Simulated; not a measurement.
# O8Co4, r2SCAN: a self-consistent calculation at fixed positions

Program: an electronic-structure code (development build), plane waves with its own PAW datasets. The cell is a known structure type with other elements put in, at an estimated volume. It was generated, and needn't be a real material.

## Input

Lengths are in Å, energies in eV and positions fractional. Keys for the starting density, mixing and convergence are left out.

```yaml
crystal:
  lattice:
    - [4.395585, 0.0, 0.0]
    - [0.0, 8.79117, 0.0]
    - [0.0, 0.0, 3.025698]
  atoms:
    - { symbol: O, position: [0.307, 0.1535, 0.0], spin: 0.0 }
    - { symbol: O, position: [0.307, 0.6535, 0.0], spin: 0.0 }
    - { symbol: O, position: [0.193, 0.4035, 0.5], spin: 0.0 }
    - { symbol: O, position: [0.193, 0.9035, 0.5], spin: 0.0 }
    - { symbol: O, position: [0.693, 0.3465, 0.0], spin: 0.0 }
    - { symbol: O, position: [0.693, 0.8465, 0.0], spin: 0.0 }
    - { symbol: O, position: [0.807, 0.0965, 0.5], spin: 0.0 }
    - { symbol: O, position: [0.807, 0.5965, 0.5], spin: 0.0 }
    - { symbol: Co, position: [0.0, 0.0, 0.0], spin: 3.0 }
    - { symbol: Co, position: [0.0, 0.5, 0.0], spin: 3.0 }
    - { symbol: Co, position: [0.5, 0.25, 0.5], spin: 3.0 }
    - { symbol: Co, position: [0.5, 0.75, 0.5], spin: 3.0 }
kpoints:
  mp_grid: { grid: [4, 2, 6], shift: [0.0, 0.0, 0.0] }
magnetization:
  spin_polarized: true
scf:
  occupations: { method: fermi_dirac, width: 0.0274 }
hamiltonian:
  pseudopotentials: { kind: paw }
  xc: r2scan
basis:
  ecutwfc: 500
```

## Result

- Free energy: -25065.9469 eV per cell, -2088.8289 eV per atom (its zero depends on the PAW datasets)
- Energy extrapolated to zero smearing: -25065.9416 eV per cell
- Valence electrons: 116
- k-points at the start of the run: 24
- Spin: collinear
- Total spin moment of the cell: about 4.4 μB

Electrons near each atom are the smooth valence density's integral over a sphere (radii in Å: O 0.95, Co 1.39). The spheres may overlap, only waves up to 11 Å⁻¹ are summed, and the values aren't ionic charges. The spin moments are the program's own, from other spheres that don't overlap.

| Atom | Electrons | Spin moment, μB |
|---|---|---|
| O 1 | 5.60 | 0.20 |
| O 2 | 5.60 | 0.20 |
| O 3 | 5.60 | 0.20 |
| O 4 | 5.60 | 0.20 |
| O 5 | 5.60 | 0.20 |
| O 6 | 5.60 | 0.20 |
| O 7 | 5.60 | 0.20 |
| O 8 | 5.60 | 0.20 |
| Co 9 | 17.51 | 0.65 |
| Co 10 | 17.51 | 0.65 |
| Co 11 | 17.51 | 0.65 |
| Co 12 | 17.51 | 0.65 |

Long-wave Fourier components of the smooth valence density, as the integral over the cell of the density times exp(-iG·r), in electrons:

| h k l | d, Å | Re | Im |
|---|---|---|---|
| 1 2 0 | 3.108 | 54.4 | 0.00 |
| 1 -2 0 | 3.108 | 54.4 | 0.00 |
| 0 2 1 | 2.492 | 33.9 | 0.00 |
| 0 2 -1 | 2.492 | 33.9 | 0.00 |
| 1 0 1 | 2.492 | 33.9 | 0.00 |
| 1 0 -1 | 2.492 | 33.9 | 0.00 |
| 0 4 0 | 2.198 | 20.9 | 0.00 |
| 2 0 0 | 2.198 | 20.9 | 0.00 |
| 1 2 1 | 2.168 | -23.1 | 0.00 |
| 1 2 -1 | 2.168 | -23.1 | 0.00 |
| 1 -2 1 | 2.168 | 23.1 | 0.00 |
| 1 -2 -1 | 2.168 | 23.1 | 0.00 |
| 1 4 0 | 1.966 | 14.4 | 0.00 |
| 1 -4 0 | 1.966 | -14.4 | 0.00 |

This state isn't known to be the ground state.
